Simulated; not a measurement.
# P2Ag6O8, a composed functional: a self-consistent calculation at fixed positions

Program: an electronic-structure code (development build), plane waves with its own PAW datasets. The cell is a slab in vacuum. It was generated, and needn't be a real material.

## Input

Lengths are in Å, energies in eV and positions fractional. Keys for the starting density, mixing and convergence are left out.

```yaml
crystal:
  lattice:
    - [6.245643, 0.0, 0.0]
    - [-0.373699, -8.450776, 0.0]
    - [0.0, 0.0, 13.909549]
  atoms:
    - { symbol: P, position: [0.003212, 0.944458, 0.033891] }
    - { symbol: P, position: [0.496895, 0.437315, 0.035741] }
    - { symbol: Ag, position: [0.247824, 0.201043, 0.196028] }
    - { symbol: Ag, position: [0.994783, 0.573978, 0.115376] }
    - { symbol: Ag, position: [0.745369, 0.198151, 0.193676] }
    - { symbol: Ag, position: [0.985859, 0.819301, 0.269669] }
    - { symbol: Ag, position: [0.488255, 0.81448, 0.114166] }
    - { symbol: Ag, position: [0.501015, 0.577931, 0.269758] }
    - { symbol: O, position: [0.349741, 0.953863, 0.253414] }
    - { symbol: O, position: [0.150549, 0.774335, 0.038847] }
    - { symbol: O, position: [0.660428, 0.584388, 0.03247] }
    - { symbol: O, position: [0.837238, 0.95111, 0.132171] }
    - { symbol: O, position: [0.655407, 0.283445, 0.041649] }
    - { symbol: O, position: [0.835552, 0.460413, 0.249456] }
    - { symbol: O, position: [0.352096, 0.44317, 0.13524] }
    - { symbol: O, position: [0.139476, 0.094783, 0.041402] }
kpoints:
  mp_grid: { grid: [3, 2, 1], shift: [0.5, 0.0, 0.0] }
magnetization:
  spin_polarized: false
scf:
  occupations: { method: cold, width: 0.0342 }
  lower_state_search: "off"
hamiltonian:
  pseudopotentials: { kind: paw }
  xc: { exchange: { b88: 0.8, pbe: 0.2 }, correlation: vwn5 }
basis:
  ecutwfc: 420
```

## Result

- Free energy: -52100.9632 eV per cell, -3256.3102 eV per atom (its zero depends on the PAW datasets)
- Energy extrapolated to zero smearing: -52100.9632 eV per cell
- Valence electrons: 172
- k-points at the start of the run: 4
- Spin: not polarised

Electrons near each atom are the smooth valence density's integral over a sphere (radii in Å: P 1.39, Ag 1.40, O 0.95). The spheres may overlap, only waves up to 11 Å⁻¹ are summed, and the values aren't ionic charges.

| Atom | Electrons |
|---|---|
| P 1 | 6.79 |
| P 2 | 6.89 |
| Ag 3 | 17.82 |
| Ag 4 | 17.87 |
| Ag 5 | 17.81 |
| Ag 6 | 17.76 |
| Ag 7 | 17.78 |
| Ag 8 | 17.79 |
| O 9 | 5.36 |
| O 10 | 5.62 |
| O 11 | 5.75 |
| O 12 | 5.67 |
| O 13 | 5.64 |
| O 14 | 5.39 |
| O 15 | 5.73 |
| O 16 | 5.82 |

Long-wave Fourier components of the smooth valence density, as its integral over the cell times exp(-iG·r), in electrons:

| h k l | d, Å | Re | Im |
|---|---|---|---|
| 0 0 1 | 13.909 | 76.1 | -125 |
| 0 1 0 | 8.451 | -6.42 | 14.4 |
| 0 1 1 | 7.222 | 5.70 | 6.66 |
| 0 1 -1 | 7.222 | -10.3 | -0.39 |
| 0 0 2 | 6.955 | -41.4 | -73.2 |
| 1 0 0 | 6.239 | -0.43 | 1.94 |
| 1 0 1 | 5.693 | 1.79 | 1.08 |
| 1 0 -1 | 5.693 | -1.02 | -0.35 |
| 0 1 2 | 5.370 | -5.86 | 4.39 |
| 0 1 -2 | 5.370 | 2.41 | 4.88 |
| 1 -1 0 | 5.129 | 9.45 | -14.9 |
| 1 1 0 | 4.917 | 15.4 | -4.74 |
| 1 -1 1 | 4.812 | -12.9 | -11.0 |
| 1 -1 -1 | 4.812 | 2.69 | 4.34 |

This state isn't known to be the ground state.
